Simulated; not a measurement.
# Sc2Te2, PBE: a self-consistent calculation at fixed positions

Program: an electronic-structure code (development build), plane waves with its own PAW datasets. The cell matches entry 9008917 of the Crystallography Open Database, at 1.007 times its volume per atom.

## Input

Lengths are in Å, energies in eV and positions fractional. Keys for the starting density, mixing and convergence are left out.

```yaml
crystal:
  lattice:
    - [4.131553, 0.0, 0.0]
    - [-2.065777, 3.578033, 0.0]
    - [0.0, 0.0, 6.750609]
  atoms:
    - { symbol: Sc, position: [0.0, 0.0, 0.0] }
    - { symbol: Sc, position: [0.0, 0.0, 0.5] }
    - { symbol: Te, position: [0.33333, 0.66667, 0.25] }
    - { symbol: Te, position: [0.66666, 0.33333, 0.75] }
kpoints:
  mp_grid: { grid: [5, 5, 3], shift: [0.0, 0.0, 0.0] }
magnetization:
  spin_polarized: false
scf:
  occupations: { method: fermi_dirac }
  lower_state_search: "off"
hamiltonian:
  pseudopotentials: { kind: paw }
  xc: pbe
basis:
  ecutwfc: 420
```

## Result

- Free energy: -18236.2349 eV per cell, -4559.0587 eV per atom (its zero depends on the PAW datasets)
- Energy extrapolated to zero smearing: -18236.1799 eV per cell
- Valence electrons: 54
- k-points at the start of the run: 10
- Spin: not polarised

Electrons near each atom are the smooth valence density's integral over a sphere (radii in Å: Sc 1.40, Te 1.40). The spheres may overlap, only waves up to 11 Å⁻¹ are summed, and the values aren't ionic charges.

| Atom | Electrons |
|---|---|
| Sc 1 | 9.59 |
| Sc 2 | 9.59 |
| Te 3 | 14.30 |
| Te 4 | 14.30 |

Long-wave Fourier components of the smooth valence density, as its integral over the cell times exp(-iG·r), in electrons:

| h k l | d, Å | Re | Im |
|---|---|---|---|
| 1 0 0 | 3.578 | 3.72 | 0.00 |
| 1 -1 0 | 3.578 | 3.72 | 0.00 |
| 0 1 0 | 3.578 | 3.72 | 0.00 |
| 0 0 2 | 3.375 | -7.03 | 0.00 |
| 1 0 1 | 3.161 | -17.0 | 0.00 |
| 1 0 -1 | 3.161 | 17.0 | 0.00 |
| 1 -1 1 | 3.161 | 17.0 | 0.00 |
| 1 -1 -1 | 3.161 | -17.0 | 0.00 |
| 0 1 1 | 3.161 | 17.0 | 0.00 |
| 0 1 -1 | 3.161 | -17.0 | 0.00 |
| 1 0 2 | 2.455 | 18.1 | 0.00 |
| 1 0 -2 | 2.455 | 18.1 | 0.00 |
| 0 1 2 | 2.455 | 18.1 | 0.00 |
| 0 1 -2 | 2.455 | 18.1 | 0.00 |

This state isn't known to be the ground state.
